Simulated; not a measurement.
# O, a composed functional: a self-consistent calculation at fixed positions

Program: an electronic-structure code (development build), plane waves with its own PAW datasets. The system is an isolated atom, molecule or cluster in a periodic box.

## Input

Lengths are in Å, energies in eV and positions fractional. Keys for the starting density, mixing and convergence are left out.

```yaml
crystal:
  lattice:
    - [9.216273, 0.0, 0.0]
    - [0.0, 11.174192, 0.0]
    - [0.0, 0.0, 8.43847]
  atoms:
    - { symbol: O, position: [0.925089, 0.072895, 0.523032] }
kpoints:
  mp_grid: { grid: [1, 1, 1], shift: [0.0, 0.0, 0.0] }
magnetization:
  spin_polarized: false
scf:
  occupations: { method: fermi_dirac }
  lower_state_search: "off"
hamiltonian:
  pseudopotentials: { kind: paw }
  xc: { exchange: rpw86, correlation: pbe }
basis:
  ecutwfc: 420
```

## Result

- Free energy: -566.2224 eV per cell, -566.2224 eV per atom (its zero depends on the PAW datasets)
- Energy extrapolated to zero smearing: -566.0314 eV per cell
- Valence electrons: 6
- k-points at the start of the run: 1
- Spin: not polarised

Electrons near each atom are the smooth valence density's integral over a sphere (radii in Å: O 0.95). The spheres may overlap, only waves up to 11 Å⁻¹ are summed, and the values aren't ionic charges.

| Atom | Electrons |
|---|---|
| O 1 | 5.00 |

Long-wave Fourier components of the smooth valence density, as its integral over the cell times exp(-iG·r), in electrons:

| h k l | d, Å | Re | Im |
|---|---|---|---|
| 0 1 0 | 11.174 | 5.23 | -2.58 |
| 1 0 0 | 9.216 | 5.13 | 2.61 |
| 0 0 1 | 8.438 | -5.65 | 0.82 |
| 1 1 0 | 7.110 | 5.60 | 0.07 |
| 1 -1 0 | 7.110 | 3.35 | 4.48 |
| 0 1 1 | 6.734 | -4.57 | 3.15 |
| 0 1 -1 | 6.734 | -5.28 | 1.71 |
| 1 0 1 | 6.224 | -5.19 | -1.76 |
| 1 0 -1 | 6.224 | -4.48 | -3.16 |
| 0 2 0 | 5.587 | 3.27 | -4.26 |
| 1 1 1 | 5.437 | -5.29 | 0.70 |
| 1 1 -1 | 5.437 | -5.27 | -0.84 |
| 1 -1 1 | 5.437 | -3.78 | -3.77 |
| 1 -1 -1 | 5.437 | -2.55 | -4.69 |

This state isn't known to be the ground state.
